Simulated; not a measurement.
# Ge4Ca2Be4, r2SCAN: a self-consistent calculation at fixed positions

Program: an electronic-structure code (development build), plane waves with its own PAW datasets. The cell is strained, with displaced atoms. It was generated, and needn't be a real material.

## Input

Lengths are in Å, energies in eV and positions fractional. Keys for the starting density, mixing and convergence are left out.

```yaml
crystal:
  lattice:
    - [4.043274, 0.000378, 0.000554]
    - [0.000378, 4.043011, -0.000779]
    - [0.001368, -0.001923, 9.974796]
  atoms:
    - { symbol: Ge, position: [0.259736, 0.249338, 0.36998] }
    - { symbol: Ge, position: [0.716468, 0.70096, 0.614242] }
    - { symbol: Ca, position: [0.284056, 0.243259, 0.753495] }
    - { symbol: Ca, position: [0.770358, 0.732532, 0.232993] }
    - { symbol: Be, position: [0.269639, 0.259159, 0.122235] }
    - { symbol: Be, position: [0.790929, 0.747029, 0.881007] }
    - { symbol: Ge, position: [0.754494, 0.244983, 0.995963] }
    - { symbol: Ge, position: [0.306773, 0.749229, 0.99923] }
    - { symbol: Be, position: [0.699658, 0.280912, 0.484796] }
    - { symbol: Be, position: [0.257506, 0.752145, 0.51048] }
kpoints:
  mp_grid: { grid: [5, 5, 2], shift: [0.0, 0.0, 0.5] }
magnetization:
  spin_polarized: false
scf:
  occupations: { method: fermi_dirac }
  lower_state_search: "off"
hamiltonian:
  pseudopotentials: { kind: paw }
  xc: r2scan
basis:
  ecutwfc: 500
```

## Result

- Free energy: -21230.1411 eV per cell, -2123.0141 eV per atom (its zero depends on the PAW datasets)
- Energy extrapolated to zero smearing: -21230.1033 eV per cell
- Valence electrons: 84
- k-points at the start of the run: 25
- Spin: not polarised

Electrons near each atom are the smooth valence density's integral over a sphere (radii in Å: Ge 1.40, Ca 1.40, Be 1.31). The spheres may overlap, only waves up to 11 Å⁻¹ are summed, and the values aren't ionic charges.

| Atom | Electrons |
|---|---|
| Ge 1 | 13.18 |
| Ge 2 | 13.24 |
| Ca 3 | 8.44 |
| Ca 4 | 8.47 |
| Be 5 | 2.02 |
| Be 6 | 1.99 |
| Ge 7 | 13.21 |
| Ge 8 | 13.21 |
| Be 9 | 2.04 |
| Be 10 | 1.92 |

Long-wave Fourier components of the smooth valence density, as its integral over the cell times exp(-iG·r), in electrons:

| h k l | d, Å | Re | Im |
|---|---|---|---|
| 0 0 1 | 9.975 | 7.74 | -0.59 |
| 0 0 2 | 4.987 | 12.2 | -0.43 |
| 1 0 0 | 4.043 | -7.49 | 0.52 |
| 0 1 0 | 4.043 | -3.83 | -0.53 |
| 1 0 1 | 3.748 | -4.20 | -2.34 |
| 0 1 -1 | 3.747 | 5.76 | 1.36 |
| 1 0 -1 | 3.747 | 2.60 | 3.70 |
| 0 1 1 | 3.746 | -0.16 | -0.96 |
| 0 0 3 | 3.325 | 29.4 | 2.64 |
| 0 1 -2 | 3.141 | -20.1 | -1.09 |
| 1 0 2 | 3.141 | 16.1 | 4.06 |
| 1 0 -2 | 3.140 | -22.4 | 1.13 |
| 0 1 2 | 3.140 | 20.3 | 5.36 |
| 1 1 0 | 2.859 | -9.81 | -6.16 |

This state isn't known to be the ground state.
